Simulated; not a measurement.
# B3NaBa4N6, a composed functional: a self-consistent calculation at fixed positions

Program: an electronic-structure code (development build), plane waves with its own PAW datasets. The cell is strained, with displaced atoms. It was generated, and needn't be a real material.

## Input

Lengths are in Å, energies in eV and positions fractional. Keys for the starting density, mixing and convergence are left out.

```yaml
crystal:
  lattice:
    - [-4.101924, 4.307392, 4.212731]
    - [4.046182, -4.146095, 3.995691]
    - [3.909409, 3.95358, -4.051433]
  atoms:
    - { symbol: B, position: [0.993272, 0.491118, 0.510202] }
    - { symbol: B, position: [0.509895, 0.029751, 0.506298] }
    - { symbol: B, position: [0.514623, 0.50967, 0.002274] }
    - { symbol: Na, position: [0.034075, 0.025505, 0.014867] }
    - { symbol: Ba, position: [0.475288, 0.50828, 0.483625] }
    - { symbol: Ba, position: [0.517053, 0.016863, 0.01506] }
    - { symbol: Ba, position: [0.012442, 0.003161, 0.520405] }
    - { symbol: Ba, position: [0.007423, 0.502221, 0.018172] }
    - { symbol: "N", position: [0.00497, 0.350375, 0.349662] }
    - { symbol: "N", position: [0.327801, 0.984255, 0.310964] }
    - { symbol: "N", position: [0.006227, 0.667848, 0.664483] }
    - { symbol: "N", position: [0.646985, 0.974079, 0.651062] }
    - { symbol: "N", position: [0.319095, 0.328637, 0.997993] }
    - { symbol: "N", position: [0.654786, 0.653737, 0.998137] }
kpoints:
  mp_grid: { grid: [3, 3, 3], shift: [0.0, 0.0, 0.0] }
magnetization:
  spin_polarized: false
scf:
  occupations: { method: fermi_dirac }
  lower_state_search: "off"
hamiltonian:
  pseudopotentials: { kind: paw }
  xc: { exchange: pbe, correlation: lda }
basis:
  ecutwfc: 420
```

## Result

- Free energy: -28388.8694 eV per cell, -2027.7764 eV per atom (its zero depends on the PAW datasets)
- Energy extrapolated to zero smearing: -28388.8694 eV per cell
- Valence electrons: 88
- k-points at the start of the run: 14
- Spin: not polarised

Electrons near each atom are the smooth valence density's integral over a sphere (radii in Å: B 1.15, Na 1.40, Ba 1.40, N 1.02). The spheres may overlap, only waves up to 11 Å⁻¹ are summed, and the values aren't ionic charges.

| Atom | Electrons |
|---|---|
| B 1 | 5.03 |
| B 2 | 3.94 |
| B 3 | 4.50 |
| Na 4 | 8.27 |
| Ba 5 | 7.39 |
| Ba 6 | 7.37 |
| Ba 7 | 7.38 |
| Ba 8 | 7.38 |
| N 9 | 5.21 |
| N 10 | 5.01 |
| N 11 | 5.15 |
| N 12 | 4.96 |
| N 13 | 4.90 |
| N 14 | 5.27 |

Long-wave Fourier components of the smooth valence density, as the integral over the cell of the density times exp(-iG·r), in electrons:

| h k l | d, Å | Re | Im |
|---|---|---|---|
| 1 0 0 | 5.933 | 5.45 | -3.67 |
| 1 -1 0 | 5.863 | 5.07 | 0.92 |
| 1 0 -1 | 5.744 | 5.20 | -1.32 |
| 0 1 -1 | 5.707 | 6.04 | -2.86 |
| 0 1 0 | 5.673 | 4.84 | -0.87 |
| 0 0 1 | 5.594 | 5.47 | -2.00 |
| 1 -1 1 | 4.125 | 4.81 | -0.68 |
| 1 1 -1 | 4.102 | 4.29 | -2.36 |
| 1 -1 -1 | 3.974 | 5.47 | -2.72 |
| 2 -1 0 | 3.452 | -6.37 | -4.31 |
| 2 0 -1 | 3.420 | -8.15 | -4.53 |
| 2 -1 -1 | 3.369 | -6.07 | -0.21 |
| 1 -2 1 | 3.347 | -7.67 | 2.32 |
| 1 1 0 | 3.336 | -7.28 | -2.49 |

This state isn't known to be the ground state.
